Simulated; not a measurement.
# Cd4Na4O6, PBE: a self-consistent calculation at fixed positions

Program: an electronic-structure code (development build), plane waves with its own PAW datasets. The cell is a known structure type with other elements put in, at an estimated volume. It was generated, and needn't be a real material.

## Input

Lengths are in Å, energies in eV and positions fractional. Keys for the starting density, mixing and convergence are left out.

```yaml
crystal:
  lattice:
    - [6.27096, 0.0, 0.0]
    - [0.0, 6.413188, 0.0]
    - [-2.93385, 0.0, 5.623888]
  atoms:
    - { symbol: Cd, position: [0.335, 0.122, 0.073] }
    - { symbol: Cd, position: [0.665, 0.622, 0.427] }
    - { symbol: Cd, position: [0.665, 0.878, 0.927] }
    - { symbol: Cd, position: [0.335, 0.378, 0.573] }
    - { symbol: Na, position: [0.152, 0.846, 0.411] }
    - { symbol: Na, position: [0.848, 0.346, 0.089] }
    - { symbol: Na, position: [0.848, 0.154, 0.589] }
    - { symbol: Na, position: [0.152, 0.654, 0.911] }
    - { symbol: O, position: [0.372, 0.425, 0.247] }
    - { symbol: O, position: [0.628, 0.925, 0.253] }
    - { symbol: O, position: [0.628, 0.575, 0.753] }
    - { symbol: O, position: [0.372, 0.075, 0.747] }
    - { symbol: O, position: [0.0, 0.0, 0.0] }
    - { symbol: O, position: [0.0, 0.5, 0.5] }
kpoints:
  mp_grid: { grid: [3, 3, 3], shift: [0.5, 0.5, 0.5] }
magnetization:
  spin_polarized: false
scf:
  occupations: { method: methfessel_paxton, width: 0.0154 }
  lower_state_search: "off"
hamiltonian:
  pseudopotentials: { kind: paw }
  xc: pbe
basis:
  ecutwfc: 420
```

## Result

- Free energy: -42368.0137 eV per cell, -3026.2867 eV per atom (its zero depends on the PAW datasets)
- Energy extrapolated to zero smearing: -42368.0137 eV per cell
- Valence electrons: 152
- k-points at the start of the run: 10
- Spin: not polarised

Electrons near each atom are the smooth valence density's integral over a sphere (radii in Å: Cd 1.40, Na 1.40, O 0.95). The spheres may overlap, only waves up to 11 Å⁻¹ are summed, and the values aren't ionic charges.

| Atom | Electrons |
|---|---|
| Cd 1 | 19.01 |
| Cd 2 | 19.01 |
| Cd 3 | 19.01 |
| Cd 4 | 19.01 |
| Na 5 | 8.25 |
| Na 6 | 8.25 |
| Na 7 | 8.25 |
| Na 8 | 8.25 |
| O 9 | 5.61 |
| O 10 | 5.61 |
| O 11 | 5.61 |
| O 12 | 5.61 |
| O 13 | 5.62 |
| O 14 | 5.62 |

Long-wave Fourier components of the smooth valence density, as its integral over the cell times exp(-iG·r), in electrons:

| h k l | d, Å | Re | Im |
|---|---|---|---|
| 1 0 0 | 5.560 | -21.5 | 0.00 |
| 0 1 1 | 4.228 | 37.5 | 0.00 |
| 0 1 -1 | 4.228 | 37.5 | 0.00 |
| 1 1 0 | 4.201 | -25.2 | 0.00 |
| 1 -1 0 | 4.201 | 25.2 | 0.00 |
| 1 1 -1 | 4.128 | -7.10 | 0.00 |
| 1 -1 -1 | 4.128 | -7.10 | 0.00 |
| 0 2 0 | 3.207 | 13.2 | 0.00 |
| 1 0 -2 | 3.168 | 30.9 | 0.00 |
| 1 1 1 | 2.913 | -24.9 | 0.00 |
| 1 -1 1 | 2.913 | -24.9 | 0.00 |
| 1 1 -2 | 2.840 | -9.03 | 0.00 |
| 1 -1 -2 | 2.840 | 9.03 | 0.00 |
| 2 1 -1 | 2.815 | 5.31 | 0.00 |

This state isn't known to be the ground state.
